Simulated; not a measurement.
# B4COBrCl5, r2SCAN: a self-consistent calculation at fixed positions

Program: an electronic-structure code (development build), plane waves with its own PAW datasets. The cell is a crystal's, with a point defect. It was generated, and needn't be a real material.

## Input

Lengths are in Å, energies in eV and positions fractional. Keys for the starting density, mixing and convergence are left out.

```yaml
crystal:
  lattice:
    - [5.674334, 3.155394, 2.5984]
    - [-5.633828, 3.221979, 2.424342]
    - [0.077917, -6.600437, 2.795308]
  atoms:
    - { symbol: B, position: [0.31327, 0.302828, 0.305648] }
    - { symbol: B, position: [0.297937, 0.299066, 0.057638] }
    - { symbol: B, position: [0.077412, 0.3172, 0.332973] }
    - { symbol: B, position: [0.302257, 0.059168, 0.296797] }
    - { symbol: C, position: [0.494463, 0.490874, 0.51218] }
    - { symbol: O, position: [0.652397, 0.649488, 0.653504] }
    - { symbol: Br, position: [0.132391, 0.114274, 0.802899] }
    - { symbol: Cl, position: [0.779137, 0.107825, 0.116886] }
    - { symbol: Cl, position: [0.111872, 0.784974, 0.121452] }
    - { symbol: Cl, position: [0.544413, 0.538655, 0.069179] }
    - { symbol: Cl, position: [0.081686, 0.52913, 0.527415] }
    - { symbol: Cl, position: [0.547365, 0.073488, 0.533607] }
kpoints:
  mp_grid: { grid: [3, 3, 3], shift: [0.0, 0.0, 0.5] }
magnetization:
  spin_polarized: false
scf:
  occupations: { method: fermi_dirac }
  lower_state_search: "off"
hamiltonian:
  pseudopotentials: { kind: paw }
  xc: r2scan
basis:
  ecutwfc: 500
```

## Result

- Free energy: -9661.0415 eV per cell, -805.0868 eV per atom (its zero depends on the PAW datasets)
- Energy extrapolated to zero smearing: -9661.0415 eV per cell
- Valence electrons: 64
- k-points at the start of the run: 14
- Spin: not polarised

Electrons near each atom are the smooth valence density's integral over a sphere (radii in Å: B 1.15, C 1.06, O 0.95, Br 1.40, Cl 1.28). The spheres may overlap, only waves up to 11 Å⁻¹ are summed, and the values aren't ionic charges.

| Atom | Electrons |
|---|---|
| B 1 | 3.78 |
| B 2 | 3.22 |
| B 3 | 3.10 |
| B 4 | 3.01 |
| C 5 | 4.68 |
| O 6 | 5.87 |
| Br 7 | 6.42 |
| Cl 8 | 6.20 |
| Cl 9 | 6.34 |
| Cl 10 | 6.24 |
| Cl 11 | 6.41 |
| Cl 12 | 6.19 |

Long-wave Fourier components of the smooth valence density, as its integral over the cell times exp(-iG·r), in electrons:

| h k l | d, Å | Re | Im |
|---|---|---|---|
| 0 0 1 | 6.278 | -2.62 | -5.81 |
| 1 0 0 | 6.084 | -3.89 | -4.96 |
| 0 1 0 | 5.956 | -2.97 | -5.07 |
| 0 1 -1 | 5.672 | 8.84 | 1.31 |
| 1 -1 0 | 5.652 | 8.25 | -0.18 |
| 1 0 -1 | 5.621 | 8.20 | 1.26 |
| 1 -1 1 | 4.266 | 7.45 | 3.71 |
| 1 -1 -1 | 4.137 | 7.17 | -6.07 |
| 1 1 -1 | 4.040 | 5.70 | 3.41 |
| 1 0 1 | 3.698 | 0.55 | -1.19 |
| 0 1 1 | 3.626 | 1.50 | -0.68 |
| 1 1 0 | 3.555 | 0.18 | 0.94 |
| 0 1 -2 | 3.436 | -15.0 | -2.23 |
| 1 0 -2 | 3.390 | -14.4 | -2.07 |

This state isn't known to be the ground state.
